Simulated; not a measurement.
# Ho6F8, r2SCAN: a self-consistent calculation at fixed positions

Program: an electronic-structure code (development build), plane waves with its own PAW datasets. The cell is a known structure type with other elements put in, at an estimated volume. It was generated, and needn't be a real material.

## Input

Lengths are in Å, energies in eV and positions fractional. Keys for the starting density, mixing and convergence are left out.

```yaml
crystal:
  lattice:
    - [0.0, 5.16273133, 5.16273133]
    - [5.16273133, 0.0, 5.16273133]
    - [5.16273133, 5.16273133, 0.0]
  atoms:
    - { symbol: Ho, position: [0.125, 0.125, 0.125] }
    - { symbol: Ho, position: [0.875, 0.875, 0.875] }
    - { symbol: Ho, position: [0.5, 0.5, 0.5] }
    - { symbol: Ho, position: [0.0, 0.5, 0.5] }
    - { symbol: Ho, position: [0.5, 0.5, 0.0] }
    - { symbol: Ho, position: [0.5, 0.0, 0.5] }
    - { symbol: F, position: [0.2553, 0.2553, 0.2553] }
    - { symbol: F, position: [0.2659, 0.7447, 0.7447] }
    - { symbol: F, position: [0.2553, 0.2553, 0.7341] }
    - { symbol: F, position: [0.7447, 0.2659, 0.7447] }
    - { symbol: F, position: [0.7341, 0.2553, 0.2553] }
    - { symbol: F, position: [0.7447, 0.7447, 0.7447] }
    - { symbol: F, position: [0.2553, 0.7341, 0.2553] }
    - { symbol: F, position: [0.7447, 0.7447, 0.2659] }
kpoints:
  mp_grid: { grid: [3, 3, 3], shift: [0.0, 0.0, 0.0] }
magnetization:
  spin_polarized: false
scf:
  occupations: { method: fermi_dirac }
hamiltonian:
  pseudopotentials: { kind: paw }
  xc: r2scan
basis:
  ecutwfc: 500
```

## Result

- Free energy: -74465.1196 eV per cell, -5318.9371 eV per atom (its zero depends on the PAW datasets)
- Energy extrapolated to zero smearing: -74464.0139 eV per cell
- Valence electrons: 182
- k-points at the start of the run: 14 (the crystal's symmetry wasn't imposed)
- Spin: not polarised

Electrons near each atom are the smooth valence density's integral over a sphere (radii in Å: Ho 1.40, F 0.96). The spheres may overlap, only waves up to 11 Å⁻¹ are summed, and the values aren't ionic charges.

| Atom | Electrons |
|---|---|
| Ho 1 | 18.94 |
| Ho 2 | 18.94 |
| Ho 3 | 18.93 |
| Ho 4 | 18.93 |
| Ho 5 | 18.93 |
| Ho 6 | 18.93 |
| F 7 | 6.73 |
| F 8 | 6.73 |
| F 9 | 6.73 |
| F 10 | 6.73 |
| F 11 | 6.73 |
| F 12 | 6.73 |
| F 13 | 6.73 |
| F 14 | 6.73 |

Long-wave Fourier components of the smooth valence density, as its integral over the cell times exp(-iG·r), in electrons:

| h k l | d, Å | Re | Im |
|---|---|---|---|
| 0 0 1 | 5.961 | -13.4 | 0.00 |
| 0 1 0 | 5.961 | -13.4 | 0.00 |
| 1 0 0 | 5.961 | -13.4 | 0.00 |
| 1 1 1 | 5.961 | 13.4 | 0.00 |
| 1 2 1 | 3.651 | -31.0 | 0.00 |
| 2 1 1 | 3.651 | -31.0 | 0.00 |
| 0 1 -1 | 3.651 | 31.0 | 0.00 |
| 1 0 -1 | 3.651 | 31.0 | 0.00 |
| 1 1 2 | 3.651 | -31.0 | 0.00 |
| 1 -1 0 | 3.651 | 31.0 | 0.00 |
| 0 1 2 | 3.113 | -46.9 | 0.00 |
| 0 2 1 | 3.113 | -46.9 | 0.00 |
| 1 0 2 | 3.113 | -46.9 | 0.00 |
| 1 1 -1 | 3.113 | 46.8 | 0.00 |

This state isn't known to be the ground state.
